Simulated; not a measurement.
# AgLi2Pb, PBE: a self-consistent calculation at fixed positions

Program: an electronic-structure code (development build), plane waves with its own PAW datasets. The cell is strained, with displaced atoms. It was generated, and needn't be a real material.

## Input

Lengths are in Å, energies in eV and positions fractional. Keys for the starting density, mixing and convergence are left out.

```yaml
crystal:
  lattice:
    - [0.051797, 3.475561, 3.46803]
    - [3.381131, 0.095933, 3.423894]
    - [3.38986, 3.440153, 0.087204]
  atoms:
    - { symbol: Ag, position: [0.714429, 0.773429, 0.717915] }
    - { symbol: Li, position: [0.273961, 0.222707, 0.276788] }
    - { symbol: Pb, position: [0.99429, 0.023912, 0.016093] }
    - { symbol: Li, position: [0.49765, 0.533747, 0.474575] }
kpoints:
  mp_grid: { grid: [5, 5, 5], shift: [0.0, 0.5, 0.0] }
magnetization:
  spin_polarized: false
scf:
  occupations: { method: fermi_dirac }
  lower_state_search: "off"
hamiltonian:
  pseudopotentials: { kind: paw }
  xc: pbe
basis:
  ecutwfc: 420
```

## Result

- Free energy: -19907.2576 eV per cell, -4976.8144 eV per atom (its zero depends on the PAW datasets)
- Energy extrapolated to zero smearing: -19907.2406 eV per cell
- Valence electrons: 39
- k-points at the start of the run: 63
- Spin: not polarised

Electrons near each atom are the smooth valence density's integral over a sphere (radii in Å: Ag 1.40, Li 1.40, Pb 1.40). The spheres may overlap, only waves up to 11 Å⁻¹ are summed, and the values aren't ionic charges.

| Atom | Electrons |
|---|---|
| Ag 1 | 18.09 |
| Li 2 | 2.64 |
| Pb 3 | 12.13 |
| Li 4 | 2.57 |

Long-wave Fourier components of the smooth valence density, as the integral over the cell of the density times exp(-iG·r), in electrons:

| h k l | d, Å | Re | Im |
|---|---|---|---|
| 1 1 1 | 4.005 | 11.7 | -14.2 |
| 1 0 0 | 3.924 | 3.74 | 12.7 |
| 0 0 1 | 3.871 | 3.94 | 11.1 |
| 0 1 0 | 3.858 | 9.73 | 11.5 |
| 1 0 1 | 3.408 | -3.99 | -5.24 |
| 1 1 0 | 3.400 | -5.32 | -2.43 |
| 0 1 1 | 3.359 | -5.50 | -2.92 |
| 2 1 1 | 2.454 | 18.2 | 3.54 |
| 1 1 2 | 2.413 | 17.8 | 2.74 |
| 1 2 1 | 2.404 | 18.8 | -1.03 |
| 1 0 -1 | 2.375 | 18.9 | 0.77 |
| 1 -1 0 | 2.372 | 18.1 | 4.58 |
| 0 1 -1 | 2.362 | 18.1 | -3.80 |
| 2 1 2 | 2.086 | -3.52 | 3.89 |

This state isn't known to be the ground state.
